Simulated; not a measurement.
# Ti2Fe4O8, PBE +U: a self-consistent calculation at fixed positions

Program: an electronic-structure code (development build), plane waves with its own PAW datasets. The cell matches entry 9005222 of the Crystallography Open Database, at 1.025 times its volume per atom.

## Input

Lengths are in Å, energies in eV and positions fractional. Keys for the starting density, mixing and convergence are left out.

```yaml
crystal:
  lattice:
    - [0.0, 4.30710804, 4.30710804]
    - [4.30710804, 0.0, 4.30710804]
    - [4.30710804, 4.30710804, 0.0]
  atoms:
    - { symbol: Ti, position: [0.125, 0.125, 0.125], spin: 1.0 }
    - { symbol: Ti, position: [0.875, 0.875, 0.875], spin: 1.0 }
    - { symbol: Fe, position: [0.5, 0.5, 0.5], spin: 4.0 }
    - { symbol: Fe, position: [0.0, 0.5, 0.5], spin: 4.0 }
    - { symbol: Fe, position: [0.5, 0.5, 0.0], spin: 4.0 }
    - { symbol: Fe, position: [0.5, 0.0, 0.5], spin: 4.0 }
    - { symbol: O, position: [0.2602, 0.2602, 0.2602] }
    - { symbol: O, position: [0.2806, 0.7398, 0.7398] }
    - { symbol: O, position: [0.2602, 0.2602, 0.7194] }
    - { symbol: O, position: [0.7398, 0.2806, 0.7398] }
    - { symbol: O, position: [0.7194, 0.2602, 0.2602] }
    - { symbol: O, position: [0.7398, 0.7398, 0.7398] }
    - { symbol: O, position: [0.2602, 0.7194, 0.2602] }
    - { symbol: O, position: [0.7398, 0.7398, 0.2806] }
kpoints:
  mp_grid: { grid: [4, 4, 4], shift: [0.0, 0.0, 0.0] }
magnetization:
  spin_polarized: true
scf:
  occupations: { method: cold, width: 0.019 }
hamiltonian:
  pseudopotentials: { kind: paw }
  xc: pbe
  hubbard:
    projectors: all-electron-ortho-atomic
    sites:
      - { species: Fe, l: d, u_eff: 5.49 }
      - { species: Ti, l: d, u_eff: 4.76 }
basis:
  ecutwfc: 420
```

## Result

- Free energy: -27450.3786 eV per cell, -1960.7413 eV per atom (its zero depends on the PAW datasets)
- Energy extrapolated to zero smearing: -27450.3786 eV per cell
- Valence electrons: 136
- k-points at the start of the run: 36 (the crystal's symmetry wasn't imposed)
- Spin: collinear
- Total spin moment of the cell: about 16.0 μB

Electrons near each atom are the smooth valence density's integral over a sphere (radii in Å: Ti 1.40, Fe 1.40, O 0.95). The spheres may overlap, only waves up to 11 Å⁻¹ are summed, and the values aren't ionic charges. The spin moments are the program's own, from other spheres that don't overlap.

| Atom | Electrons | Spin moment, μB |
|---|---|---|
| Ti 1 | 10.98 | 0.30 |
| Ti 2 | 10.98 | 0.30 |
| Fe 3 | 15.72 | 3.39 |
| Fe 4 | 15.71 | 3.39 |
| Fe 5 | 15.72 | 3.39 |
| Fe 6 | 15.72 | 3.38 |
| O 7 | 5.73 | 0.01 |
| O 8 | 5.73 | 0.01 |
| O 9 | 5.73 | 0.01 |
| O 10 | 5.73 | 0.01 |
| O 11 | 5.73 | 0.01 |
| O 12 | 5.73 | 0.01 |
| O 13 | 5.73 | 0.01 |
| O 14 | 5.73 | 0.01 |

Long-wave Fourier components of the smooth valence density, as its integral over the cell times exp(-iG·r), in electrons:

| h k l | d, Å | Re | Im |
|---|---|---|---|
| 0 0 1 | 4.973 | -18.5 | 0.00 |
| 0 1 0 | 4.973 | -18.4 | 0.00 |
| 1 0 0 | 4.973 | -18.4 | 0.00 |
| 1 1 1 | 4.973 | 18.5 | 0.00 |
| 0 1 -1 | 3.046 | 15.0 | 0.00 |
| 1 0 -1 | 3.046 | 14.9 | 0.00 |
| 1 1 2 | 3.046 | -14.9 | 0.00 |
| 1 2 1 | 3.046 | -15.0 | 0.00 |
| 1 -1 0 | 3.046 | 14.9 | 0.00 |
| 2 1 1 | 3.046 | -14.9 | 0.00 |
| 1 1 -1 | 2.597 | 28.7 | 0.00 |
| 1 2 0 | 2.597 | -28.9 | 0.00 |
| 1 2 2 | 2.597 | -28.7 | 0.00 |
| 2 1 0 | 2.597 | -28.5 | 0.00 |

This state isn't known to be the ground state.
